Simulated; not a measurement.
# In2Nb2O8, r2SCAN: a self-consistent calculation at fixed positions

Program: an electronic-structure code (development build), plane waves with its own PAW datasets. The cell matches entry 1524100 of the Crystallography Open Database, at 1.039 times its volume per atom.

## Input

Lengths are in Å, energies in eV and positions fractional. Keys for the starting density, mixing and convergence are left out.

```yaml
crystal:
  lattice:
    - [5.210678, 0.0, 0.0]
    - [0.0, 5.845704, 0.0]
    - [-0.096596, 0.0, 4.897227]
  atoms:
    - { symbol: In, position: [0.25, 0.3175, 0.5] }
    - { symbol: In, position: [0.75, 0.6825, 0.5] }
    - { symbol: Nb, position: [0.25, 0.8221, 0.0] }
    - { symbol: Nb, position: [0.75, 0.1779, 0.0] }
    - { symbol: O, position: [0.901, 0.382, 0.26] }
    - { symbol: O, position: [0.599, 0.382, 0.74] }
    - { symbol: O, position: [0.099, 0.618, 0.74] }
    - { symbol: O, position: [0.401, 0.618, 0.26] }
    - { symbol: O, position: [0.438, 0.102, 0.217] }
    - { symbol: O, position: [0.062, 0.102, 0.783] }
    - { symbol: O, position: [0.562, 0.898, 0.783] }
    - { symbol: O, position: [0.938, 0.898, 0.217] }
kpoints:
  mp_grid: { grid: [4, 3, 4], shift: [0.0, 0.0, 0.0] }
magnetization:
  spin_polarized: false
scf:
  occupations: { method: cold, width: 0.0458 }
  lower_state_search: "off"
hamiltonian:
  pseudopotentials: { kind: paw }
  xc: r2scan
basis:
  ecutwfc: 500
```

## Result

- Free energy: -24908.7847 eV per cell, -2075.7321 eV per atom (its zero depends on the PAW datasets)
- Energy extrapolated to zero smearing: -24908.7847 eV per cell
- Valence electrons: 100
- k-points at the start of the run: 20
- Spin: not polarised

Electrons near each atom are the smooth valence density's integral over a sphere (radii in Å: In 1.40, Nb 1.40, O 0.95). The spheres may overlap, only waves up to 11 Å⁻¹ are summed, and the values aren't ionic charges.

| Atom | Electrons |
|---|---|
| In 1 | 11.48 |
| In 2 | 11.48 |
| Nb 3 | 11.84 |
| Nb 4 | 11.84 |
| O 5 | 5.77 |
| O 6 | 5.77 |
| O 7 | 5.77 |
| O 8 | 5.77 |
| O 9 | 5.77 |
| O 10 | 5.77 |
| O 11 | 5.77 |
| O 12 | 5.77 |

Long-wave Fourier components of the smooth valence density, as its integral over the cell times exp(-iG·r), in electrons:

| h k l | d, Å | Re | Im |
|---|---|---|---|
| 0 1 0 | 5.846 | 1.68 | 0.00 |
| 0 0 1 | 4.897 | 2.10 | 0.00 |
| 1 1 0 | 3.889 | 1.95 | 0.00 |
| 1 -1 0 | 3.889 | -1.95 | 0.00 |
| 0 1 1 | 3.754 | 18.5 | 0.00 |
| 0 1 -1 | 3.754 | 18.5 | 0.00 |
| 1 1 -1 | 3.068 | 24.7 | 0.00 |
| 1 -1 -1 | 3.068 | -24.7 | 0.00 |
| 1 1 1 | 3.024 | 24.1 | 0.00 |
| 1 -1 1 | 3.024 | -24.1 | 0.00 |
| 0 2 0 | 2.923 | -11.0 | 0.00 |
| 2 0 0 | 2.605 | -7.55 | 0.00 |
| 1 2 0 | 2.549 | 3.22 | 0.00 |
| 1 -2 0 | 2.549 | -3.22 | 0.00 |

This state isn't known to be the ground state.
